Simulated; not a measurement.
# Fe4In4S4, PBEsol: a self-consistent calculation at fixed positions

Program: an electronic-structure code (development build), plane waves with its own PAW datasets. The cell is a known structure type with other elements put in, at an estimated volume. It was generated, and needn't be a real material.

## Input

Lengths are in Å, energies in eV and positions fractional. Keys for the starting density, mixing and convergence are left out.

```yaml
crystal:
  lattice:
    - [5.931017, 0.0, 0.0]
    - [0.0, 5.842348, 0.0]
    - [2.234269, 0.0, 5.494093]
  atoms:
    - { symbol: Fe, position: [0.7, 0.015, 0.3] }
    - { symbol: Fe, position: [0.3, 0.515, 0.2] }
    - { symbol: Fe, position: [0.3, 0.985, 0.7] }
    - { symbol: Fe, position: [0.7, 0.485, 0.8] }
    - { symbol: In, position: [0.148, 0.13, 0.132] }
    - { symbol: In, position: [0.852, 0.63, 0.368] }
    - { symbol: In, position: [0.852, 0.87, 0.868] }
    - { symbol: In, position: [0.148, 0.37, 0.632] }
    - { symbol: S, position: [0.645, 0.144, 0.667] }
    - { symbol: S, position: [0.355, 0.644, 0.833] }
    - { symbol: S, position: [0.355, 0.856, 0.333] }
    - { symbol: S, position: [0.645, 0.356, 0.167] }
kpoints:
  mp_grid: { grid: [4, 3, 4], shift: [0.5, 0.5, 0.5] }
magnetization:
  spin_polarized: false
scf:
  occupations: { method: fermi_dirac }
  lower_state_search: "off"
hamiltonian:
  pseudopotentials: { kind: paw }
  xc: pbesol
basis:
  ecutwfc: 420
```

## Result

- Free energy: -43438.3332 eV per cell, -3619.8611 eV per atom (its zero depends on the PAW datasets)
- Energy extrapolated to zero smearing: -43438.1107 eV per cell
- Valence electrons: 140
- k-points at the start of the run: 16
- Spin: not polarised

Electrons near each atom are the smooth valence density's integral over a sphere (radii in Å: Fe 1.40, In 1.40, S 1.32). The spheres may overlap, only waves up to 11 Å⁻¹ are summed, and the values aren't ionic charges.

| Atom | Electrons |
|---|---|
| Fe 1 | 16.39 |
| Fe 2 | 16.39 |
| Fe 3 | 16.39 |
| Fe 4 | 16.39 |
| In 5 | 11.68 |
| In 6 | 11.68 |
| In 7 | 11.68 |
| In 8 | 11.68 |
| S 9 | 5.60 |
| S 10 | 5.60 |
| S 11 | 5.60 |
| S 12 | 5.60 |

Long-wave Fourier components of the smooth valence density, as its integral over the cell times exp(-iG·r), in electrons:

| h k l | d, Å | Re | Im |
|---|---|---|---|
| 1 0 0 | 5.494 | -3.34 | 0.00 |
| 0 1 1 | 4.002 | -3.51 | 0.00 |
| 0 1 -1 | 4.002 | -3.51 | 0.00 |
| 1 1 0 | 4.002 | -7.86 | 0.00 |
| 1 -1 0 | 4.002 | 7.86 | 0.00 |
| 1 1 1 | 3.764 | 43.2 | 0.00 |
| 1 -1 1 | 3.764 | 43.2 | 0.00 |
| 1 0 2 | 2.940 | -29.3 | 0.00 |
| 0 2 0 | 2.921 | 40.2 | 0.00 |
| 1 1 -1 | 2.881 | -10.5 | 0.00 |
| 1 -1 -1 | 2.881 | -10.5 | 0.00 |
| 0 0 2 | 2.747 | -42.1 | 0.00 |
| 2 0 0 | 2.747 | -45.3 | 0.00 |
| 1 1 2 | 2.626 | -13.0 | 0.00 |

This state isn't known to be the ground state.
